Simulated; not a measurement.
# Sc3Ag3Sn3, PBE: a self-consistent calculation at fixed positions

Program: an electronic-structure code (development build), plane waves with its own PAW datasets. The cell is a slab in vacuum. It was generated, and needn't be a real material.

## Input

Lengths are in Å, energies in eV and positions fractional. Keys for the starting density, mixing and convergence are left out.

```yaml
crystal:
  lattice:
    - [8.217538, 0.0, 0.0]
    - [-0.845694, -8.21776, 0.0]
    - [0.0, 0.0, 12.122673]
  atoms:
    - { symbol: Sc, position: [0.571925, 0.535578, 0.086246] }
    - { symbol: Sc, position: [0.766405, 0.207468, 0.128143] }
    - { symbol: Sc, position: [0.217119, 0.787009, 0.168119] }
    - { symbol: Ag, position: [0.78676, 0.812823, 0.061901] }
    - { symbol: Ag, position: [0.435583, 0.150023, 0.135887] }
    - { symbol: Ag, position: [0.156255, 0.433713, 0.094787] }
    - { symbol: Sn, position: [0.558989, 0.901285, 0.203114] }
    - { symbol: Sn, position: [0.88607, 0.573665, 0.17746] }
    - { symbol: Sn, position: [0.107114, 0.084126, 0.047162] }
kpoints:
  mp_grid: { grid: [3, 3, 1], shift: [0.0, 0.5, 0.0] }
magnetization:
  spin_polarized: false
scf:
  occupations: { method: gaussian, width: 0.2752 }
  lower_state_search: "off"
hamiltonian:
  pseudopotentials: { kind: paw }
  xc: pbe
basis:
  ecutwfc: 420
```

## Result

- Free energy: -47246.3430 eV per cell, -5249.5937 eV per atom (its zero depends on the PAW datasets)
- Energy extrapolated to zero smearing: -47246.1359 eV per cell
- Valence electrons: 132
- k-points at the start of the run: 5
- Spin: not polarised

Electrons near each atom are the smooth valence density's integral over a sphere (radii in Å: Sc 1.40, Ag 1.40, Sn 1.40). The spheres may overlap, only waves up to 11 Å⁻¹ are summed, and the values aren't ionic charges.

| Atom | Electrons |
|---|---|
| Sc 1 | 9.33 |
| Sc 2 | 9.32 |
| Sc 3 | 9.30 |
| Ag 4 | 18.08 |
| Ag 5 | 18.10 |
| Ag 6 | 17.95 |
| Sn 7 | 12.34 |
| Sn 8 | 12.32 |
| Sn 9 | 12.14 |

Long-wave Fourier components of the smooth valence density, as its integral over the cell times exp(-iG·r), in electrons:

| h k l | d, Å | Re | Im |
|---|---|---|---|
| 0 0 1 | 12.123 | 88.6 | -82.2 |
| 0 1 0 | 8.218 | 6.36 | 3.79 |
| 1 0 0 | 8.174 | -0.47 | 5.06 |
| 0 1 1 | 6.802 | 7.02 | -4.56 |
| 0 1 -1 | 6.802 | -1.08 | 1.36 |
| 1 0 1 | 6.777 | 9.03 | 9.23 |
| 1 0 -1 | 6.777 | 2.20 | -4.95 |
| 1 -1 0 | 6.117 | 2.81 | -2.52 |
| 0 0 2 | 6.061 | 7.91 | -92.9 |
| 1 1 0 | 5.520 | -36.1 | 6.27 |
| 1 -1 1 | 5.461 | 10.2 | 13.8 |
| 1 -1 -1 | 5.461 | 19.9 | -12.7 |
| 1 1 1 | 5.024 | -16.6 | 31.0 |
| 1 1 -1 | 5.024 | -25.6 | -19.6 |

This state isn't known to be the ground state.
